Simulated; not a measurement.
# CoSe4SnCu2, a composed functional: a self-consistent calculation at fixed positions

Program: an electronic-structure code (development build), plane waves with its own PAW datasets. The cell is strained, with displaced atoms. It was generated, and needn't be a real material.

## Input

Lengths are in Å, energies in eV and positions fractional. Keys for the starting density, mixing and convergence are left out.

```yaml
crystal:
  lattice:
    - [-0.17761, 5.543123, 0.057053]
    - [5.645164, -0.17761, -0.047206]
    - [2.780898, 2.625808, -5.714966]
  atoms:
    - { symbol: Co, position: [0.035994, 0.026668, 0.967559] }
    - { symbol: Se, position: [0.371626, 0.375859, 0.734897] }
    - { symbol: Se, position: [0.604386, 0.122653, 0.277126] }
    - { symbol: Se, position: [0.882889, 0.893723, 0.73148] }
    - { symbol: Se, position: [0.095317, 0.628862, 0.25829] }
    - { symbol: Sn, position: [0.504231, 0.5001, 0.006441] }
    - { symbol: Cu, position: [0.749245, 0.252823, 0.496889] }
    - { symbol: Cu, position: [0.236889, 0.751226, 0.495064] }
kpoints:
  mp_grid: { grid: [4, 4, 3], shift: [0.0, 0.5, 0.0] }
magnetization:
  spin_polarized: false
scf:
  occupations: { method: fermi_dirac, width: 0.1198 }
  lower_state_search: "off"
hamiltonian:
  pseudopotentials: { kind: paw }
  xc: { exchange: slater, correlation: lyp }
basis:
  ecutwfc: 420
```

## Result

- Free energy: -45281.1797 eV per cell, -5660.1475 eV per atom (its zero depends on the PAW datasets)
- Energy extrapolated to zero smearing: -45280.9968 eV per cell
- Valence electrons: 133
- k-points at the start of the run: 24
- Spin: not polarised

Electrons near each atom are the smooth valence density's integral over a sphere (radii in Å: Co 1.39, Se 1.40, Sn 1.40, Cu 1.40). The spheres may overlap, only waves up to 11 Å⁻¹ are summed, and the values aren't ionic charges.

| Atom | Electrons |
|---|---|
| Co 1 | 16.57 |
| Se 2 | 15.19 |
| Se 3 | 15.14 |
| Se 4 | 15.10 |
| Se 5 | 15.10 |
| Sn 6 | 12.40 |
| Cu 7 | 18.78 |
| Cu 8 | 18.63 |

Long-wave Fourier components of the smooth valence density, as its integral over the cell times exp(-iG·r), in electrons:

| h k l | d, Å | Re | Im |
|---|---|---|---|
| 0 0 1 | 5.718 | -14.3 | 1.84 |
| 0 1 1 | 5.087 | 4.52 | 2.79 |
| 0 1 0 | 5.024 | 5.04 | -3.28 |
| 1 0 0 | 5.020 | 6.08 | -3.11 |
| 1 0 1 | 4.944 | 4.73 | -0.79 |
| 1 -1 0 | 4.080 | -7.94 | -5.86 |
| 1 1 1 | 3.830 | -8.49 | -4.79 |
| 1 -1 -1 | 3.362 | 57.0 | -47.9 |
| 1 -1 1 | 3.282 | 47.0 | 49.2 |
| 1 1 0 | 3.186 | 48.5 | 40.3 |
| 0 1 2 | 3.181 | 4.87 | 5.43 |
| 1 1 2 | 3.178 | 52.5 | -42.7 |
| 1 0 -1 | 3.168 | 2.08 | -6.56 |
| 0 1 -1 | 3.135 | 1.05 | -4.79 |

This state isn't known to be the ground state.
